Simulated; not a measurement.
# Pa4, HSE06 with spin-orbit coupling: a self-consistent calculation at fixed positions

Program: an electronic-structure code (development build), plane waves with its own PAW datasets. The cell is a known structure type with other elements put in, at an estimated volume. It was generated, and needn't be a real material.

## Input

Lengths are in Å, energies in eV and positions fractional. Keys for the starting density, mixing and convergence are left out.

```yaml
crystal:
  lattice:
    - [1.662247, 2.879094, 0.0]
    - [-1.662247, 2.879094, 0.0]
    - [0.0, 0.0, 10.76585]
  atoms:
    - { symbol: Pa, position: [0.0, 0.0, 0.0] }
    - { symbol: Pa, position: [0.0, 0.0, 0.5] }
    - { symbol: Pa, position: [0.33333, 0.33334, 0.75] }
    - { symbol: Pa, position: [0.66666, 0.66667, 0.25] }
kpoints:
  mp_grid: { grid: [4, 4, 1], shift: [0, 0, 0] }
magnetization:
  noncollinear: true
  spin_orbit: true
scf:
  occupations: { method: fermi_dirac }
hamiltonian:
  pseudopotentials: { kind: paw_fr }
  xc: hse06
basis:
  ecutwfc: 420
```

## Result

The hybrid ran on the mesh above. Its free energy and density were then corrected to a 6×6×2 mesh, by adding the change that a PBE run showed between the two meshes.

- Free energy: -54737.3929 eV per cell, -13684.3482 eV per atom (its zero depends on the PAW datasets)
- Valence electrons: 52
- k-points at the start of the run: 4
- Spin: spinor wavefunctions, with every site's spin moment under 0.01 μB

Electrons near each atom are the smooth valence density's integral over a sphere (radii in Å: Pa 1.40). The spheres may overlap, only waves up to 11 Å⁻¹ are summed, and the values aren't ionic charges.

| Atom | Electrons |
|---|---|
| Pa 1 | 9.81 |
| Pa 2 | 9.81 |
| Pa 3 | 9.80 |
| Pa 4 | 9.80 |

Long-wave Fourier components of the smooth valence density, as its integral over the cell times exp(-iG·r), in electrons:

| h k l | d, Å | Re | Im |
|---|---|---|---|
| 0 0 2 | 5.383 | -0.02 | 0.00 |
| 1 0 0 | 2.879 | 4.27 | 0.00 |
| 0 1 0 | 2.879 | 4.27 | 0.00 |
| 1 1 0 | 2.879 | 4.27 | 0.00 |
| 1 0 1 | 2.781 | 6.77 | 0.00 |
| 1 0 -1 | 2.781 | -6.77 | 0.00 |
| 0 1 1 | 2.781 | 6.77 | 0.00 |
| 0 1 -1 | 2.781 | -6.77 | 0.00 |
| 1 1 1 | 2.781 | -6.77 | 0.00 |
| 1 1 -1 | 2.781 | 6.77 | 0.00 |
| 0 0 4 | 2.692 | 14.4 | 0.00 |
| 1 0 2 | 2.539 | 9.39 | 0.00 |
| 1 0 -2 | 2.539 | 9.39 | 0.00 |
| 0 1 2 | 2.539 | 9.39 | 0.00 |

This state isn't known to be the ground state.
